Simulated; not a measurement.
# Zn8Ag4Au4, PBE: a self-consistent calculation at fixed positions

Program: an electronic-structure code (development build), plane waves with its own PAW datasets. The cell is strained, with displaced atoms. It was generated, and needn't be a real material.

## Input

Lengths are in Å, energies in eV and positions fractional. Keys for the starting density, mixing and convergence are left out.

```yaml
crystal:
  lattice:
    - [-6.402635, -0.035199, -0.018745]
    - [0.018745, 0.058573, 6.353784]
    - [3.245889, 6.336472, 3.244838]
  atoms:
    - { symbol: Zn, position: [0.903136, 0.162413, 0.243329] }
    - { symbol: Zn, position: [0.3516, 0.611709, 0.253848] }
    - { symbol: Zn, position: [0.620043, 0.865635, 0.74213] }
    - { symbol: Zn, position: [0.127588, 0.357344, 0.747737] }
    - { symbol: Zn, position: [0.629137, 0.373324, 0.749825] }
    - { symbol: Zn, position: [0.11291, 0.868486, 0.741275] }
    - { symbol: Zn, position: [0.904853, 0.632264, 0.256465] }
    - { symbol: Zn, position: [0.386035, 0.121002, 0.262498] }
    - { symbol: Ag, position: [0.017067, 0.999151, 0.004998] }
    - { symbol: Ag, position: [0.499435, 0.503044, 0.011227] }
    - { symbol: Ag, position: [0.718414, 0.762097, 0.461495] }
    - { symbol: Ag, position: [0.255012, 0.22495, 0.516551] }
    - { symbol: Au, position: [0.736748, 0.227302, 0.481406] }
    - { symbol: Au, position: [0.266698, 0.741462, 0.516255] }
    - { symbol: Au, position: [0.016421, 0.495667, 0.01322] }
    - { symbol: Au, position: [0.52694, 0.985562, 0.013797] }
kpoints:
  mp_grid: { grid: [3, 3, 3], shift: [0.0, 0.0, 0.0] }
magnetization:
  spin_polarized: false
scf:
  occupations: { method: fermi_dirac }
  lower_state_search: "off"
hamiltonian:
  pseudopotentials: { kind: paw }
  xc: pbe
basis:
  ecutwfc: 420
```

## Result

- Free energy: -109513.2633 eV per cell, -6844.5790 eV per atom (its zero depends on the PAW datasets)
- Energy extrapolated to zero smearing: -109513.1746 eV per cell
- Valence electrons: 248
- k-points at the start of the run: 14
- Spin: not polarised

Electrons near each atom are the smooth valence density's integral over a sphere (radii in Å: Zn 1.40, Ag 1.40, Au 1.40). The spheres may overlap, only waves up to 11 Å⁻¹ are summed, and the values aren't ionic charges.

| Atom | Electrons |
|---|---|
| Zn 1 | 11.39 |
| Zn 2 | 11.38 |
| Zn 3 | 11.33 |
| Zn 4 | 11.22 |
| Zn 5 | 11.23 |
| Zn 6 | 11.30 |
| Zn 7 | 11.31 |
| Zn 8 | 11.46 |
| Ag 9 | 18.15 |
| Ag 10 | 18.09 |
| Ag 11 | 18.14 |
| Ag 12 | 18.23 |
| Au 13 | 17.92 |
| Au 14 | 17.94 |
| Au 15 | 17.97 |
| Au 16 | 17.83 |

Long-wave Fourier components of the smooth valence density, as its integral over the cell times exp(-iG·r), in electrons:

| h k l | d, Å | Re | Im |
|---|---|---|---|
| 0 0 1 | 6.288 | -1.78 | -7.17 |
| 1 0 -1 | 5.731 | 2.10 | 2.16 |
| 0 1 1 | 5.713 | -5.08 | 2.96 |
| 1 0 0 | 5.680 | -3.33 | -4.09 |
| 0 1 0 | 5.629 | 3.46 | -0.05 |
| 1 -1 -1 | 4.522 | -0.20 | -3.01 |
| 1 1 0 | 4.497 | -0.96 | -0.55 |
| 1 -1 -2 | 3.709 | 2.01 | 3.13 |
| 1 1 1 | 3.667 | 5.95 | 4.61 |
| 1 1 -1 | 3.648 | 1.88 | -2.14 |
| 1 -1 0 | 3.636 | 0.74 | 8.14 |
| 0 1 2 | 3.529 | 3.28 | 2.08 |
| 1 0 -2 | 3.525 | 5.62 | 1.91 |
| 1 0 1 | 3.490 | 10.5 | -0.54 |

This state isn't known to be the ground state.
